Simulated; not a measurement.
# O3PbTi, a composed functional: a self-consistent calculation at fixed positions

Program: an electronic-structure code (development build), plane waves with its own PAW datasets. The cell is strained, with displaced atoms. It was generated, and needn't be a real material.

## Input

Lengths are in Å, energies in eV and positions fractional. Keys for the starting density, mixing and convergence are left out.

```yaml
crystal:
  lattice:
    - [3.90896637, 0.0121325, -0.01386114]
    - [0.0121325, 3.88895577, -0.01020675]
    - [-0.01468097, -0.01081043, 4.13167569]
  atoms:
    - { symbol: O, position: [0.51037526, 0.0170868, 0.61155853] }
    - { symbol: O, position: [0.00529505, 0.51860374, 0.60373149] }
    - { symbol: O, position: [0.51315868, 0.49447226, 0.1359498] }
    - { symbol: Pb, position: [0.98692904, 0.9817686, 0.01310494] }
    - { symbol: Ti, position: [0.48660237, 0.47784625, 0.55506103], spin: 1.0 }
kpoints:
  mp_grid: { grid: [3, 3, 3], shift: [0, 0, 0] }
magnetization:
  spin_polarized: true
scf:
  occupations: { method: fermi_dirac }
hamiltonian:
  pseudopotentials: { kind: paw }
  xc:
    exchange: pbe
    correlation: pbe
    exx: [{ coeff: 0.256, omega: 0.693 }, { coeff: 0.043 }]
basis:
  ecutwfc: 420
```

## Result

The hybrid ran on the mesh above. Its free energy and density were then corrected to a 5×5×4 mesh, by adding the change that a PBE run showed between the two meshes.

- Free energy: -16113.9751 eV per cell, -3222.7950 eV per atom (its zero depends on the PAW datasets)
- Valence electrons: 44
- k-points at the start of the run: 14
- Spin: collinear, with every site's spin moment under 0.01 μB

Electrons near each atom are the smooth valence density's integral over a sphere (radii in Å: O 0.95, Pb 1.40, Ti 1.40). The spheres may overlap, only waves up to 11 Å⁻¹ are summed, and the values aren't ionic charges.

| Atom | Electrons |
|---|---|
| O 1 | 5.77 |
| O 2 | 5.75 |
| O 3 | 5.76 |
| Pb 4 | 11.80 |
| Ti 5 | 12.33 |

Long-wave Fourier components of the smooth valence density, as the integral over the cell of the density times exp(-iG·r), in electrons:

| h k l | d, Å | Re | Im |
|---|---|---|---|
| 0 0 1 | 4.132 | -3.40 | 4.71 |
| 1 0 0 | 3.909 | -4.30 | 0.61 |
| 0 1 0 | 3.889 | -4.31 | -0.28 |
| 1 0 -1 | 2.849 | 10.0 | 1.01 |
| 0 1 -1 | 2.839 | 10.3 | 0.95 |
| 1 0 1 | 2.829 | 10.8 | 1.47 |
| 0 1 1 | 2.824 | 10.9 | 2.13 |
| 1 1 0 | 2.765 | 9.03 | 4.01 |
| 1 -1 0 | 2.748 | 9.12 | -1.64 |
| 1 1 -1 | 2.308 | 9.35 | 4.70 |
| 1 -1 -1 | 2.290 | 8.00 | 6.02 |
| 1 1 1 | 2.289 | 6.80 | -6.99 |
| 1 -1 1 | 2.287 | 8.11 | -5.60 |
| 0 0 2 | 2.066 | 9.20 | -13.3 |

This state isn't known to be the ground state. A hybrid can settle in a wrong state on a partly filled d or f shell, so these values are doubtful.
